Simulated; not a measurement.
# O4Zr2, a composed functional: a self-consistent calculation at fixed positions

Program: an electronic-structure code (development build), plane waves with its own PAW datasets. The cell is strained, with displaced atoms. It was generated, and needn't be a real material.

## Input

Lengths are in Å, energies in eV and positions fractional. Keys for the starting density, mixing and convergence are left out.

```yaml
crystal:
  lattice:
    - [3.53857724, -0.01772157, 0.03057323]
    - [-0.01772157, 3.53399049, -0.00741995]
    - [0.0441095, -0.01070513, 5.26337673]
  atoms:
    - { symbol: O, position: [0.99326909, 0.54216164, 0.06550483] }
    - { symbol: O, position: [0.96123867, 0.51148352, 0.5486516] }
    - { symbol: O, position: [0.50562759, 0.97209296, 0.46829609] }
    - { symbol: O, position: [0.46729056, 0.02638856, 0.96783331] }
    - { symbol: Zr, position: [0.97375875, 0.98162716, 0.99550157] }
    - { symbol: Zr, position: [0.50069307, 0.49486865, 0.52900619] }
kpoints:
  mp_grid: { grid: [5, 5, 4], shift: [0.0, 0.5, 0.0] }
magnetization:
  spin_polarized: false
scf:
  occupations: { method: gaussian, width: 0.1111 }
  lower_state_search: "off"
hamiltonian:
  pseudopotentials: { kind: paw }
  xc: { exchange: r2scan, correlation: pbesol }
basis:
  ecutwfc: 500
```

## Result

- Free energy: -10682.3649 eV per cell, -1780.3941 eV per atom (its zero depends on the PAW datasets)
- Energy extrapolated to zero smearing: -10682.3649 eV per cell
- Valence electrons: 48
- k-points at the start of the run: 51
- Spin: not polarised

Electrons near each atom are the smooth valence density's integral over a sphere (radii in Å: O 0.95, Zr 1.40). The spheres may overlap, only waves up to 11 Å⁻¹ are summed, and the values aren't ionic charges.

| Atom | Electrons |
|---|---|
| O 1 | 6.20 |
| O 2 | 6.21 |
| O 3 | 6.12 |
| O 4 | 6.13 |
| Zr 5 | 12.59 |
| Zr 6 | 12.53 |

Long-wave Fourier components of the smooth valence density, as its integral over the cell times exp(-iG·r), in electrons:

| h k l | d, Å | Re | Im |
|---|---|---|---|
| 0 0 1 | 5.263 | -0.08 | 1.37 |
| 1 0 0 | 3.538 | -0.17 | 1.75 |
| 0 1 0 | 3.534 | 0.05 | 2.30 |
| 1 0 1 | 2.960 | 11.5 | -2.38 |
| 0 1 -1 | 2.939 | 11.1 | 0.62 |
| 0 1 1 | 2.928 | 12.5 | -0.37 |
| 1 0 -1 | 2.913 | 11.5 | 0.36 |
| 0 0 2 | 2.631 | 24.4 | -3.80 |
| 1 -1 0 | 2.513 | -6.02 | -3.06 |
| 1 1 0 | 2.488 | -6.72 | 0.91 |
| 1 -1 1 | 2.281 | 0.70 | -0.41 |
| 1 1 1 | 2.257 | 0.45 | 3.86 |
| 1 -1 -1 | 2.255 | 0.03 | -2.83 |
| 1 1 -1 | 2.241 | -0.33 | 1.51 |

This state isn't known to be the ground state.
